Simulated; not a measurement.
# La2O2I2, PBE with spin-orbit coupling: a self-consistent calculation at fixed positions

Program: an electronic-structure code (development build), plane waves with its own PAW datasets. The cell is a known structure type with other elements put in, at an estimated volume. It was generated, and needn't be a real material.

## Input

Lengths are in Å, energies in eV and positions fractional. Keys for the starting density, mixing and convergence are left out.

```yaml
crystal:
  lattice:
    - [4.148838, 0.0, 0.0]
    - [0.0, 4.148838, 0.0]
    - [0.0, 0.0, 9.411354]
  atoms:
    - { symbol: La, position: [0.0, 0.5, 0.13] }
    - { symbol: La, position: [0.5, 0.0, 0.87] }
    - { symbol: O, position: [0.0, 0.0, 0.0] }
    - { symbol: O, position: [0.5, 0.5, 0.0] }
    - { symbol: I, position: [0.0, 0.5, 0.67] }
    - { symbol: I, position: [0.5, 0.0, 0.33] }
kpoints:
  mp_grid: { grid: [4, 4, 2], shift: [0.0, 0.0, 0.5] }
magnetization:
  noncollinear: true
  spin_orbit: true
scf:
  occupations: { method: fermi_dirac }
hamiltonian:
  pseudopotentials: { kind: paw_fr }
  xc: pbe
basis:
  ecutwfc: 420
```

## Result

- Free energy: -28689.3556 eV per cell, -4781.5593 eV per atom (its zero depends on the PAW datasets)
- Energy extrapolated to zero smearing: -28689.3556 eV per cell
- Valence electrons: 68
- k-points at the start of the run: 6
- Spin: spinor wavefunctions, with every site's spin moment under 0.01 μB

Electrons near each atom are the smooth valence density's integral over a sphere (radii in Å: La 1.40, O 0.95, I 1.40). The spheres may overlap, only waves up to 11 Å⁻¹ are summed, and the values aren't ionic charges.

| Atom | Electrons |
|---|---|
| La 1 | 8.22 |
| La 2 | 8.22 |
| O 3 | 5.68 |
| O 4 | 5.68 |
| I 5 | 15.14 |
| I 6 | 15.14 |

Long-wave Fourier components of the smooth valence density, as its integral over the cell times exp(-iG·r), in electrons:

| h k l | d, Å | Re | Im |
|---|---|---|---|
| 0 0 1 | 9.411 | 9.58 | 0.00 |
| 0 0 2 | 4.706 | -4.31 | 0.00 |
| 0 1 1 | 3.796 | 0.00 | -13.1 |
| 0 1 -1 | 3.796 | 0.00 | 13.1 |
| 1 0 1 | 3.796 | 0.00 | 13.1 |
| 1 0 -1 | 3.796 | 0.00 | -13.1 |
| 0 0 3 | 3.137 | 23.6 | 0.00 |
| 0 1 2 | 3.112 | 0.00 | 26.2 |
| 0 1 -2 | 3.112 | 0.00 | -26.2 |
| 1 0 2 | 3.112 | 0.00 | -26.2 |
| 1 0 -2 | 3.112 | 0.00 | 26.2 |
| 1 1 0 | 2.934 | -18.6 | 0.00 |
| 1 -1 0 | 2.934 | -18.6 | 0.00 |
| 1 1 1 | 2.801 | 12.9 | 0.00 |

This state isn't known to be the ground state.
